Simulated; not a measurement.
# Li2Rb4P2O8N, PBE: a self-consistent calculation at fixed positions

Program: an electronic-structure code (development build), plane waves with its own PAW datasets. The cell is a crystal's, with a point defect. It was generated, and needn't be a real material.

## Input

Lengths are in Å, energies in eV and positions fractional. Keys for the starting density, mixing and convergence are left out.

```yaml
crystal:
  lattice:
    - [5.868533, -0.046747, -0.065459]
    - [2.981442, -5.756595, -0.041176]
    - [0.090135, -0.011525, -7.916672]
  atoms:
    - { symbol: Li, position: [0.710423, 0.588078, 0.980477] }
    - { symbol: Li, position: [0.294157, 0.414731, 0.454402] }
    - { symbol: Rb, position: [0.100512, 0.788271, 0.216101] }
    - { symbol: Rb, position: [0.902341, 0.203979, 0.697493] }
    - { symbol: Rb, position: [0.433535, 0.138498, 0.056911] }
    - { symbol: Rb, position: [0.569532, 0.874024, 0.560504] }
    - { symbol: P, position: [0.210918, 0.614981, 0.767987] }
    - { symbol: P, position: [0.803793, 0.38372, 0.27246] }
    - { symbol: O, position: [0.13554, 0.740725, 0.581949] }
    - { symbol: O, position: [0.862339, 0.268272, 0.068973] }
    - { symbol: O, position: [0.345941, 0.325542, 0.719987] }
    - { symbol: O, position: [0.663056, 0.664084, 0.235339] }
    - { symbol: O, position: [0.3736, 0.698668, 0.855693] }
    - { symbol: O, position: [0.62589, 0.309329, 0.359332] }
    - { symbol: O, position: [0.928751, 0.684209, 0.862909] }
    - { symbol: O, position: [0.070035, 0.300842, 0.35575] }
    - { symbol: "N", position: [0.569427, 0.497196, 0.097624] }
kpoints:
  mp_grid: { grid: [4, 3, 3], shift: [0.0, 0.5, 0.0] }
magnetization:
  spin_polarized: false
scf:
  occupations: { method: fermi_dirac }
  lower_state_search: "off"
hamiltonian:
  pseudopotentials: { kind: paw }
  xc: pbe
basis:
  ecutwfc: 420
```

## Result

- Free energy: -19919.3022 eV per cell, -1171.7237 eV per atom (its zero depends on the PAW datasets)
- Energy extrapolated to zero smearing: -19919.2348 eV per cell
- Valence electrons: 105
- k-points at the start of the run: 19
- Spin: not polarised

Electrons near each atom are the smooth valence density's integral over a sphere (radii in Å: Li 1.40, Rb 1.40, P 1.39, O 0.95, N 1.02). The spheres may overlap, only waves up to 11 Å⁻¹ are summed, and the values aren't ionic charges.

| Atom | Electrons |
|---|---|
| Li 1 | 5.09 |
| Li 2 | 3.41 |
| Rb 3 | 7.49 |
| Rb 4 | 7.48 |
| Rb 5 | 7.48 |
| Rb 6 | 7.47 |
| P 7 | 8.36 |
| P 8 | 9.19 |
| O 9 | 5.78 |
| O 10 | 5.70 |
| O 11 | 5.71 |
| O 12 | 5.78 |
| O 13 | 5.92 |
| O 14 | 5.94 |
| O 15 | 5.75 |
| O 16 | 5.85 |
| N 17 | 4.92 |

Long-wave Fourier components of the smooth valence density, as its integral over the cell times exp(-iG·r), in electrons:

| h k l | d, Å | Re | Im |
|---|---|---|---|
| 0 0 1 | 7.915 | 2.78 | -2.80 |
| 0 1 0 | 5.733 | -15.4 | -0.49 |
| 1 1 0 | 5.257 | 8.22 | -1.72 |
| 1 0 0 | 5.189 | -1.26 | 1.95 |
| 0 1 1 | 4.649 | -12.0 | 5.52 |
| 0 1 -1 | 4.637 | 3.16 | -1.48 |
| 1 1 1 | 4.423 | -8.98 | -6.86 |
| 1 0 1 | 4.377 | 8.66 | 6.90 |
| 1 1 -1 | 4.337 | 13.3 | -2.77 |
| 1 0 -1 | 4.303 | -15.0 | 3.29 |
| 0 0 2 | 3.958 | -8.87 | -4.92 |
| 0 1 2 | 3.261 | 5.29 | -9.68 |
| 0 1 -2 | 3.253 | 7.00 | 7.69 |
| 1 2 0 | 3.226 | -11.0 | 1.90 |

This state isn't known to be the ground state.
